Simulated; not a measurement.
# GdCuGa3, PBE: a self-consistent calculation at fixed positions

Program: an electronic-structure code (development build), plane waves with its own PAW datasets. The cell matches entry 4344617 of the Crystallography Open Database, at 0.982 times its volume per atom.

## Input

Lengths are in Å, energies in eV and positions fractional. Keys for the starting density, mixing and convergence are left out.

```yaml
crystal:
  lattice:
    - [0.0, 4.093644, 0.0]
    - [4.093644, 0.0, 0.0]
    - [2.046822, 2.046822, -5.233931]
  atoms:
    - { symbol: Gd, position: [0.11609, 0.11609, 0.76782] }
    - { symbol: Cu, position: [0.5141, 0.5141, 0.9718] }
    - { symbol: Ga, position: [0.86627, 0.36627, 0.26746] }
    - { symbol: Ga, position: [0.36627, 0.86627, 0.26746] }
    - { symbol: Ga, position: [0.7359, 0.7359, 0.5282] }
kpoints:
  mp_grid: { grid: [5, 5, 4], shift: [0.5, 0.5, 0.5] }
magnetization:
  spin_polarized: false
scf:
  occupations: { method: gaussian, width: 0.0235 }
  lower_state_search: "off"
hamiltonian:
  pseudopotentials: { kind: paw }
  xc: pbe
basis:
  ecutwfc: 420
```

## Result

- Free energy: -27301.0541 eV per cell, -5460.2108 eV per atom (its zero depends on the PAW datasets)
- Energy extrapolated to zero smearing: -27301.0490 eV per cell
- Valence electrons: 76
- k-points at the start of the run: 30
- Spin: not polarised

Electrons near each atom are the smooth valence density's integral over a sphere (radii in Å: Gd 1.40, Cu 1.40, Ga 1.40). The spheres may overlap, only waves up to 11 Å⁻¹ are summed, and the values aren't ionic charges.

| Atom | Electrons |
|---|---|
| Gd 1 | 15.90 |
| Cu 2 | 18.77 |
| Ga 3 | 12.23 |
| Ga 4 | 12.23 |
| Ga 5 | 12.47 |

Long-wave Fourier components of the smooth valence density, as its integral over the cell times exp(-iG·r), in electrons:

| h k l | d, Å | Re | Im |
|---|---|---|---|
| 0 0 1 | 5.234 | 5.03 | -2.85 |
| 0 1 0 | 3.812 | -7.50 | 3.26 |
| 0 1 1 | 3.812 | -7.50 | -3.26 |
| 1 0 0 | 3.812 | -7.50 | 3.26 |
| 1 0 1 | 3.812 | -7.50 | -3.26 |
| 1 1 1 | 2.895 | 15.5 | 0.00 |
| 1 -1 0 | 2.895 | 15.5 | 0.00 |
| 0 1 2 | 2.655 | -16.4 | 12.2 |
| 0 1 -1 | 2.655 | -16.4 | -12.2 |
| 1 0 2 | 2.655 | -16.4 | 12.2 |
| 1 0 -1 | 2.655 | -16.4 | -12.2 |
| 0 0 2 | 2.617 | -4.73 | 7.51 |
| 1 1 0 | 2.533 | 7.82 | -29.0 |
| 1 1 2 | 2.533 | 7.82 | 29.0 |

A later search on this cell and these settings reached a state 14 meV per atom lower, so the state above isn't the ground state.
